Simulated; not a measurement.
# SrBi2O6, HSE06: a self-consistent calculation at fixed positions

Program: an electronic-structure code (development build), plane waves with its own PAW datasets. The cell is strained, with displaced atoms. It was generated, and needn't be a real material.

## Input

Lengths are in Å, energies in eV and positions fractional. Keys for the starting density, mixing and convergence are left out.

```yaml
crystal:
  lattice:
    - [2.778443, 4.718681, 0.034757]
    - [-2.768109, 4.712716, -0.001342]
    - [0.034793, 0.018594, 5.29962]
  atoms:
    - { symbol: Sr, position: [0.996719, 0.066436, 0.026846] }
    - { symbol: Bi, position: [0.267832, 0.359765, 0.497683] }
    - { symbol: Bi, position: [0.640502, 0.678543, 0.444813] }
    - { symbol: O, position: [0.595252, 0.375868, 0.303664] }
    - { symbol: O, position: [0.043477, 0.583211, 0.255527] }
    - { symbol: O, position: [0.425357, 0.980956, 0.304351] }
    - { symbol: O, position: [0.022371, 0.330888, 0.677763] }
    - { symbol: O, position: [0.344146, 0.668591, 0.711839] }
    - { symbol: O, position: [0.603005, 0.969801, 0.728188] }
kpoints:
  mp_grid: { grid: [2, 2, 2], shift: [0, 0, 0] }
magnetization:
  spin_polarized: false
scf:
  occupations: { method: fermi_dirac }
hamiltonian:
  pseudopotentials: { kind: paw }
  xc: hse06
basis:
  ecutwfc: 420
```

## Result

The hybrid ran on the mesh above. Its free energy and density were then corrected to a 4×4×4 mesh, by adding the change that a PBE run showed between the two meshes.

- Free energy: -31740.1609 eV per cell, -3526.6845 eV per atom (its zero depends on the PAW datasets)
- Valence electrons: 76
- k-points at the start of the run: 8
- Spin: not polarised

Electrons near each atom are the smooth valence density's integral over a sphere (radii in Å: Sr 1.40, Bi 1.40, O 0.95). The spheres may overlap, only waves up to 11 Å⁻¹ are summed, and the values aren't ionic charges.

| Atom | Electrons |
|---|---|
| Sr 1 | 7.98 |
| Bi 2 | 14.17 |
| Bi 3 | 13.95 |
| O 4 | 5.81 |
| O 5 | 5.86 |
| O 6 | 6.11 |
| O 7 | 5.97 |
| O 8 | 5.64 |
| O 9 | 5.60 |

Long-wave Fourier components of the smooth valence density, as its integral over the cell times exp(-iG·r), in electrons:

| h k l | d, Å | Re | Im |
|---|---|---|---|
| 0 0 1 | 5.299 | -23.7 | -5.18 |
| 1 0 0 | 4.785 | -7.55 | -5.17 |
| 0 1 0 | 4.776 | -8.55 | -0.75 |
| 1 1 0 | 4.716 | -11.5 | -5.17 |
| 1 0 1 | 3.578 | 16.7 | 5.34 |
| 0 1 -1 | 3.562 | 14.3 | -5.12 |
| 1 1 1 | 3.535 | 15.9 | 2.14 |
| 0 1 1 | 3.534 | 15.7 | 2.61 |
| 1 0 -1 | 3.526 | 10.3 | 1.10 |
| 1 1 -1 | 3.510 | 14.8 | 0.19 |
| 1 -1 0 | 2.773 | 2.90 | 11.6 |
| 2 1 0 | 2.737 | 8.56 | 3.60 |
| 1 2 0 | 2.732 | 4.61 | -3.94 |
| 0 0 2 | 2.650 | -4.95 | 2.37 |

This state isn't known to be the ground state.
